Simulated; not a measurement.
# Se8Cu4Sm4, r2SCAN +U: a self-consistent calculation at fixed positions

Program: an electronic-structure code (development build), plane waves with its own PAW datasets. The cell is strained, with displaced atoms. It was generated, and needn't be a real material.

## Input

Lengths are in Å, energies in eV and positions fractional. Keys for the starting density, mixing and convergence are left out.

```yaml
crystal:
  lattice:
    - [6.497621, 0.013081, 0.019385]
    - [0.014488, 7.266468, 0.006949]
    - [-0.833527, 0.004886, 6.77669]
  atoms:
    - { symbol: Se, position: [0.113165, 0.402057, 0.27827] }
    - { symbol: Se, position: [0.906814, 0.888236, 0.221993] }
    - { symbol: Se, position: [0.905827, 0.628947, 0.720645] }
    - { symbol: Se, position: [0.086914, 0.099755, 0.799723] }
    - { symbol: Cu, position: [0.085712, 0.649367, 0.037193] }
    - { symbol: Cu, position: [0.929643, 0.163985, 0.457933] }
    - { symbol: Cu, position: [0.937544, 0.334066, 0.975284] }
    - { symbol: Cu, position: [0.081629, 0.834402, 0.549595] }
    - { symbol: Sm, position: [0.314175, 0.04811, 0.193402] }
    - { symbol: Sm, position: [0.683824, 0.549442, 0.307951] }
    - { symbol: Sm, position: [0.705609, 0.958624, 0.812294] }
    - { symbol: Sm, position: [0.31052, 0.444847, 0.678741] }
    - { symbol: Se, position: [0.582548, 0.258052, 0.999138] }
    - { symbol: Se, position: [0.414272, 0.763822, 0.501853] }
    - { symbol: Se, position: [0.418535, 0.725458, 0.003523] }
    - { symbol: Se, position: [0.559904, 0.231538, 0.484356] }
kpoints:
  mp_grid: { grid: [3, 3, 3], shift: [0.0, 0.0, 0.0] }
magnetization:
  spin_polarized: false
scf:
  occupations: { method: fermi_dirac }
hamiltonian:
  pseudopotentials: { kind: paw }
  xc: r2scan
  hubbard:
    projectors: all-electron-ortho-atomic
    sites: [{ species: Sm, l: f, u: 6.2, j: 0.67 }]
basis:
  ecutwfc: 500
```

## Result

- Free energy: -103380.4668 eV per cell, -6461.2792 eV per atom (its zero depends on the PAW datasets)
- Energy extrapolated to zero smearing: -103380.2909 eV per cell
- Valence electrons: 268
- k-points at the start of the run: 14
- Spin: not polarised

Electrons near each atom are the smooth valence density's integral over a sphere (radii in Å: Se 1.40, Cu 1.40, Sm 1.40). The spheres may overlap, only waves up to 11 Å⁻¹ are summed, and the values aren't ionic charges.

| Atom | Electrons |
|---|---|
| Se 1 | 15.29 |
| Se 2 | 15.24 |
| Se 3 | 15.29 |
| Se 4 | 15.31 |
| Cu 5 | 18.87 |
| Cu 6 | 18.56 |
| Cu 7 | 18.78 |
| Cu 8 | 18.87 |
| Sm 9 | 13.86 |
| Sm 10 | 13.84 |
| Sm 11 | 13.89 |
| Sm 12 | 13.86 |
| Se 13 | 15.28 |
| Se 14 | 15.31 |
| Se 15 | 15.30 |
| Se 16 | 15.30 |

Eigenvalues of the Hubbard occupation matrices (for one spin):

- Sm 9 4f: 0.00 0.00 0.00 0.01 0.87 0.96 0.98
- Sm 10 4f: 0.00 0.00 0.00 0.00 0.88 0.97 0.98
- Sm 11 4f: 0.00 0.00 0.00 0.01 0.85 0.98 0.98
- Sm 12 4f: 0.00 0.00 0.00 0.01 0.88 0.96 0.98

Long-wave Fourier components of the smooth valence density, as the integral over the cell of the density times exp(-iG·r), in electrons:

| h k l | d, Å | Re | Im |
|---|---|---|---|
| 0 1 0 | 7.266 | 0.05 | 0.97 |
| 0 0 1 | 6.779 | 1.83 | -3.22 |
| 1 0 0 | 6.451 | 39.8 | -5.99 |
| 1 0 -1 | 4.979 | 4.85 | -1.90 |
| 0 1 1 | 4.962 | -17.9 | 1.48 |
| 0 1 -1 | 4.952 | -9.38 | -5.98 |
| 1 1 0 | 4.834 | 20.0 | 6.90 |
| 1 -1 0 | 4.814 | -16.3 | 2.57 |
| 1 0 1 | 4.418 | 2.78 | 5.20 |
| 1 1 -1 | 4.111 | -9.83 | -4.32 |
| 1 -1 -1 | 4.104 | -16.7 | 1.90 |
| 1 1 1 | 3.782 | -33.9 | 0.84 |
| 1 -1 1 | 3.768 | -31.8 | 7.45 |
| 0 2 0 | 3.633 | -32.3 | -5.05 |

This state isn't known to be the ground state. Spin polarisation was switched off, and a magnetic state may lie much lower.
